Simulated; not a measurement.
# F6HoBiCs2, a composed functional: a self-consistent calculation at fixed positions

Program: an electronic-structure code (development build), plane waves with its own PAW datasets. The cell is a known structure type with other elements put in, then strained and with its atoms displaced. It was generated, and needn't be a real material.

## Input

Lengths are in Å, energies in eV and positions fractional. Keys for the starting density, mixing and convergence are left out.

```yaml
crystal:
  lattice:
    - [-0.28075, 4.673165, 4.673278]
    - [4.78284, -0.219996, 4.612525]
    - [4.654625, 4.484196, -0.091782]
  atoms:
    - { symbol: F, position: [0.756378, 0.233621, 0.253495] }
    - { symbol: F, position: [0.201505, 0.79812, 0.269521] }
    - { symbol: F, position: [0.238229, 0.770011, 0.764394] }
    - { symbol: F, position: [0.751061, 0.276815, 0.739046] }
    - { symbol: F, position: [0.228666, 0.258196, 0.740657] }
    - { symbol: F, position: [0.774696, 0.747954, 0.224784] }
    - { symbol: Ho, position: [0.479548, 0.529717, 0.511851] }
    - { symbol: Bi, position: [0.028634, 0.00302, 0.977669] }
    - { symbol: Cs, position: [0.240606, 0.242361, 0.266202] }
    - { symbol: Cs, position: [0.770322, 0.71442, 0.778051] }
kpoints:
  mp_grid: { grid: [3, 3, 4], shift: [0.0, 0.0, 0.0] }
magnetization:
  spin_polarized: false
scf:
  occupations: { method: fermi_dirac }
  lower_state_search: "off"
hamiltonian:
  pseudopotentials: { kind: paw }
  xc:
    exchange: { pbe: { weight: 1.0, kappa: 1.138, mu: 0.2061 } }
    correlation: lyp
basis:
  ecutwfc: 420
```

## Result

- Free energy: -39843.8671 eV per cell, -3984.3867 eV per atom (its zero depends on the PAW datasets)
- Energy extrapolated to zero smearing: -39843.4645 eV per cell
- Valence electrons: 96
- k-points at the start of the run: 19
- Spin: not polarised

Electrons near each atom are the smooth valence density's integral over a sphere (radii in Å: F 0.96, Ho 1.40, Bi 1.40, Cs 1.40). The spheres may overlap, only waves up to 11 Å⁻¹ are summed, and the values aren't ionic charges.

| Atom | Electrons |
|---|---|
| F 1 | 6.66 |
| F 2 | 6.71 |
| F 3 | 6.72 |
| F 4 | 6.69 |
| F 5 | 6.73 |
| F 6 | 6.69 |
| Ho 7 | 18.97 |
| Bi 8 | 12.75 |
| Cs 9 | 6.69 |
| Cs 10 | 6.70 |

Long-wave Fourier components of the smooth valence density, as its integral over the cell times exp(-iG·r), in electrons:

| h k l | d, Å | Re | Im |
|---|---|---|---|
| 1 0 0 | 5.674 | -0.18 | -4.00 |
| 0 1 0 | 5.582 | -4.85 | 2.66 |
| 0 0 1 | 5.388 | -5.81 | 2.91 |
| 1 1 1 | 5.250 | -4.51 | 1.69 |
| 0 1 1 | 4.844 | 28.8 | -4.37 |
| 1 1 0 | 4.687 | 29.7 | -4.89 |
| 1 0 1 | 4.676 | 30.1 | 1.55 |
| 1 -1 0 | 3.518 | 20.1 | -2.65 |
| 1 0 -1 | 3.424 | 18.6 | 3.53 |
| 0 1 -1 | 3.325 | 18.8 | 3.33 |
| 1 2 1 | 3.315 | 17.6 | -8.52 |
| 2 1 1 | 3.296 | 18.7 | -4.11 |
| 1 1 2 | 3.229 | 17.8 | 1.49 |
| 1 -1 -1 | 3.000 | -2.65 | -6.60 |

This state isn't known to be the ground state.
